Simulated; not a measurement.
# Ce4Sb4Rh4, a composed functional: a self-consistent calculation at fixed positions

Program: an electronic-structure code (development build), plane waves with its own PAW datasets. The cell is a known structure type with other elements put in, then strained and with its atoms displaced. It was generated, and needn't be a real material.

## Input

Lengths are in Å, energies in eV and positions fractional. Keys for the starting density, mixing and convergence are left out.

```yaml
crystal:
  lattice:
    - [7.576618, 0.011501, -0.018472]
    - [0.006575, 4.369024, 0.009703]
    - [-0.018055, 0.016589, 7.53614]
  atoms:
    - { symbol: Ce, position: [0.988785, 0.254001, 0.716691] }
    - { symbol: Ce, position: [0.496342, 0.71043, 0.220734] }
    - { symbol: Ce, position: [0.472038, 0.253407, 0.777879] }
    - { symbol: Ce, position: [0.005991, 0.688435, 0.286955] }
    - { symbol: Sb, position: [0.22627, 0.23511, 0.080891] }
    - { symbol: Sb, position: [0.250968, 0.73369, 0.575787] }
    - { symbol: Sb, position: [0.737975, 0.270605, 0.40075] }
    - { symbol: Sb, position: [0.781385, 0.76815, 0.908582] }
    - { symbol: Rh, position: [0.27461, 0.265858, 0.441715] }
    - { symbol: Rh, position: [0.239183, 0.714776, 0.923738] }
    - { symbol: Rh, position: [0.788546, 0.205587, 0.070226] }
    - { symbol: Rh, position: [0.716303, 0.75278, 0.5847] }
kpoints:
  mp_grid: { grid: [3, 4, 3], shift: [0.5, 0.5, 0.0] }
magnetization:
  spin_polarized: false
scf:
  occupations: { method: fermi_dirac }
  lower_state_search: standard
hamiltonian:
  pseudopotentials: { kind: paw }
  xc: { exchange: r2scan, correlation: pbesol }
basis:
  ecutwfc: 500
```

## Result

- Free energy: -78135.2393 eV per cell, -6511.2699 eV per atom (its zero depends on the PAW datasets)
- Energy extrapolated to zero smearing: -78135.0516 eV per cell
- Valence electrons: 176
- k-points at the start of the run: 18
- Spin: not polarised

Electrons near each atom are the smooth valence density's integral over a sphere (radii in Å: Ce 1.40, Sb 1.40, Rh 1.40). The spheres may overlap, only waves up to 11 Å⁻¹ are summed, and the values aren't ionic charges.

| Atom | Electrons |
|---|---|
| Ce 1 | 9.43 |
| Ce 2 | 9.38 |
| Ce 3 | 9.40 |
| Ce 4 | 9.46 |
| Sb 5 | 13.61 |
| Sb 6 | 13.78 |
| Sb 7 | 13.60 |
| Sb 8 | 13.69 |
| Rh 9 | 16.74 |
| Rh 10 | 16.64 |
| Rh 11 | 16.67 |
| Rh 12 | 16.53 |

Long-wave Fourier components of the smooth valence density, as its integral over the cell times exp(-iG·r), in electrons:

| h k l | d, Å | Re | Im |
|---|---|---|---|
| 1 0 0 | 7.577 | 2.85 | -2.38 |
| 0 0 1 | 7.536 | -0.71 | 2.03 |
| 1 0 -1 | 5.356 | 5.36 | 1.91 |
| 1 0 1 | 5.330 | 7.51 | 0.48 |
| 0 1 0 | 4.369 | -5.64 | -0.53 |
| 1 1 0 | 3.790 | -0.30 | 5.85 |
| 2 0 0 | 3.788 | -63.5 | 5.27 |
| 0 1 1 | 3.787 | -13.6 | 1.42 |
| 1 -1 0 | 3.780 | 1.15 | 9.70 |
| 0 1 -1 | 3.772 | 25.5 | -2.28 |
| 0 0 2 | 3.768 | 27.1 | 0.17 |
| 2 0 -1 | 3.391 | 0.69 | 8.40 |
| 1 1 1 | 3.388 | 6.42 | -0.96 |
| 1 -1 -1 | 3.387 | -5.91 | 1.91 |

This state isn't known to be the ground state.
